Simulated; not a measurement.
# Cl2Be4Ni2Cr2O8, PBE: a self-consistent calculation at fixed positions

Program: an electronic-structure code (development build), plane waves with its own PAW datasets. The cell is a stack of two films. It was generated, and needn't be a real material.

## Input

Lengths are in Å, energies in eV and positions fractional. Keys for the starting density, mixing and convergence are left out.

```yaml
crystal:
  lattice:
    - [4.787458, -0.019065, -0.117459]
    - [-1.533712, -8.176252, 0.343946]
    - [-0.159812, -0.268058, 6.560249]
  atoms:
    - { symbol: Cl, position: [0.891032, 0.790191, 0.189615] }
    - { symbol: Cl, position: [0.560078, 0.552393, 0.012097] }
    - { symbol: Be, position: [0.258408, 0.318437, 0.235242] }
    - { symbol: Be, position: [0.679823, 0.060179, 0.275145] }
    - { symbol: Be, position: [0.814776, 0.465432, 0.338256] }
    - { symbol: Be, position: [0.355398, 0.717018, 0.292379] }
    - { symbol: Ni, position: [0.116378, 0.754833, 0.74757] }
    - { symbol: Ni, position: [0.248949, 0.064826, 0.482292] }
    - { symbol: Cr, position: [0.504824, 0.45836, 0.711897] }
    - { symbol: Cr, position: [0.70676, 0.015975, 0.810472] }
    - { symbol: O, position: [0.397318, 0.643072, 0.642138] }
    - { symbol: O, position: [0.943591, 0.140852, 0.632036] }
    - { symbol: O, position: [0.832155, 0.843518, 0.861874] }
    - { symbol: O, position: [0.323334, 0.351042, 0.880854] }
    - { symbol: O, position: [0.476586, 0.332843, 0.504762] }
    - { symbol: O, position: [0.977397, 0.795597, 0.461132] }
    - { symbol: O, position: [0.388141, 0.995157, 0.747475] }
    - { symbol: O, position: [0.826052, 0.487852, 0.766678] }
kpoints:
  mp_grid: { grid: [4, 3, 3], shift: [0.5, 0.0, 0.0] }
magnetization:
  spin_polarized: false
scf:
  occupations: { method: fermi_dirac }
  lower_state_search: "off"
hamiltonian:
  pseudopotentials: { kind: paw }
  xc: pbe
basis:
  ecutwfc: 420
```

## Result

- Free energy: -25486.6011 eV per cell, -1415.9223 eV per atom (its zero depends on the PAW datasets)
- Energy extrapolated to zero smearing: -25486.4443 eV per cell
- Valence electrons: 134
- k-points at the start of the run: 18
- Spin: not polarised

Electrons near each atom are the smooth valence density's integral over a sphere (radii in Å: Cl 1.28, Be 1.31, Ni 1.38, Cr 1.40, O 0.95). The spheres may overlap, only waves up to 11 Å⁻¹ are summed, and the values aren't ionic charges.

| Atom | Electrons |
|---|---|
| Cl 1 | 6.36 |
| Cl 2 | 6.41 |
| Be 3 | 1.27 |
| Be 4 | 1.13 |
| Be 5 | 1.20 |
| Be 6 | 1.08 |
| Ni 7 | 17.75 |
| Ni 8 | 17.52 |
| Cr 9 | 17.32 |
| Cr 10 | 15.76 |
| O 11 | 5.67 |
| O 12 | 5.56 |
| O 13 | 5.74 |
| O 14 | 5.78 |
| O 15 | 5.63 |
| O 16 | 5.55 |
| O 17 | 5.87 |
| O 18 | 5.79 |

Long-wave Fourier components of the smooth valence density, as its integral over the cell times exp(-iG·r), in electrons:

| h k l | d, Å | Re | Im |
|---|---|---|---|
| 0 1 0 | 8.163 | 9.82 | 13.4 |
| 0 0 1 | 6.540 | -18.5 | 54.1 |
| 0 1 1 | 5.311 | -19.5 | 7.44 |
| 0 1 -1 | 4.919 | -4.45 | 11.4 |
| 1 0 0 | 4.707 | -4.72 | -9.96 |
| 1 -1 0 | 4.433 | 21.7 | -26.1 |
| 0 2 0 | 4.081 | 12.7 | 0.35 |
| 1 0 -1 | 3.883 | -2.84 | 28.4 |
| 1 -1 -1 | 3.803 | -2.95 | 24.6 |
| 1 1 0 | 3.796 | 15.5 | 17.6 |
| 1 0 1 | 3.760 | -1.07 | 15.4 |
| 0 2 1 | 3.591 | -3.65 | 24.3 |
| 1 -1 1 | 3.549 | -3.03 | 13.7 |
| 1 -2 0 | 3.397 | -21.2 | 12.2 |

This state isn't known to be the ground state.
